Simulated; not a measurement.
# Si2PrAg2, r2SCAN: a self-consistent calculation at fixed positions

Program: an electronic-structure code (development build), plane waves with its own PAW datasets. The cell is a known structure type with other elements put in, then strained and with its atoms displaced. It was generated, and needn't be a real material.

## Input

Lengths are in Å, energies in eV and positions fractional. Keys for the starting density, mixing and convergence are left out.

```yaml
crystal:
  lattice:
    - [0.001334, 4.432701, 0.042783]
    - [4.266245, 0.001334, 0.014871]
    - [2.115162, 2.163425, -5.41006]
  atoms:
    - { symbol: Si, position: [0.385379, 0.433044, 0.170326] }
    - { symbol: Si, position: [0.643584, 0.584679, 0.739582] }
    - { symbol: Pr, position: [0.009573, 0.937185, 0.974911] }
    - { symbol: Ag, position: [0.675877, 0.252659, 0.492896] }
    - { symbol: Ag, position: [0.272606, 0.809075, 0.498063] }
kpoints:
  mp_grid: { grid: [4, 5, 4], shift: [0.5, 0.0, 0.0] }
magnetization:
  spin_polarized: false
scf:
  occupations: { method: fermi_dirac }
  lower_state_search: standard
hamiltonian:
  pseudopotentials: { kind: paw }
  xc: r2scan
basis:
  ecutwfc: 500
```

## Result

- Free energy: -23434.7076 eV per cell, -4686.9415 eV per atom (its zero depends on the PAW datasets)
- Energy extrapolated to zero smearing: -23434.5387 eV per cell
- Valence electrons: 59
- k-points at the start of the run: 40
- Spin: not polarised

Electrons near each atom are the smooth valence density's integral over a sphere (radii in Å: Si 1.40, Pr 1.40, Ag 1.40). The spheres may overlap, only waves up to 11 Å⁻¹ are summed, and the values aren't ionic charges.

| Atom | Electrons |
|---|---|
| Si 1 | 3.34 |
| Si 2 | 3.48 |
| Pr 3 | 10.36 |
| Ag 4 | 18.27 |
| Ag 5 | 18.24 |

Long-wave Fourier components of the smooth valence density, as its integral over the cell times exp(-iG·r), in electrons:

| h k l | d, Å | Re | Im |
|---|---|---|---|
| 0 0 1 | 5.438 | -22.4 | 0.92 |
| 1 0 0 | 4.133 | -3.87 | -1.71 |
| 1 0 1 | 4.077 | 13.7 | 1.88 |
| 0 1 0 | 3.981 | 8.72 | 2.20 |
| 0 1 1 | 3.962 | -1.59 | 4.48 |
| 1 1 1 | 3.074 | -15.3 | 3.12 |
| 1 -1 0 | 3.073 | -16.7 | -11.5 |
| 1 0 -1 | 2.833 | 12.7 | -0.56 |
| 1 0 2 | 2.780 | -2.48 | -0.23 |
| 0 1 -1 | 2.772 | 1.42 | 1.88 |
| 0 1 2 | 2.753 | 9.41 | 3.00 |
| 0 0 2 | 2.719 | 26.7 | 1.97 |
| 1 1 0 | 2.698 | 25.4 | 0.81 |
| 1 -1 -1 | 2.685 | 25.4 | 4.79 |

This state isn't known to be the ground state.
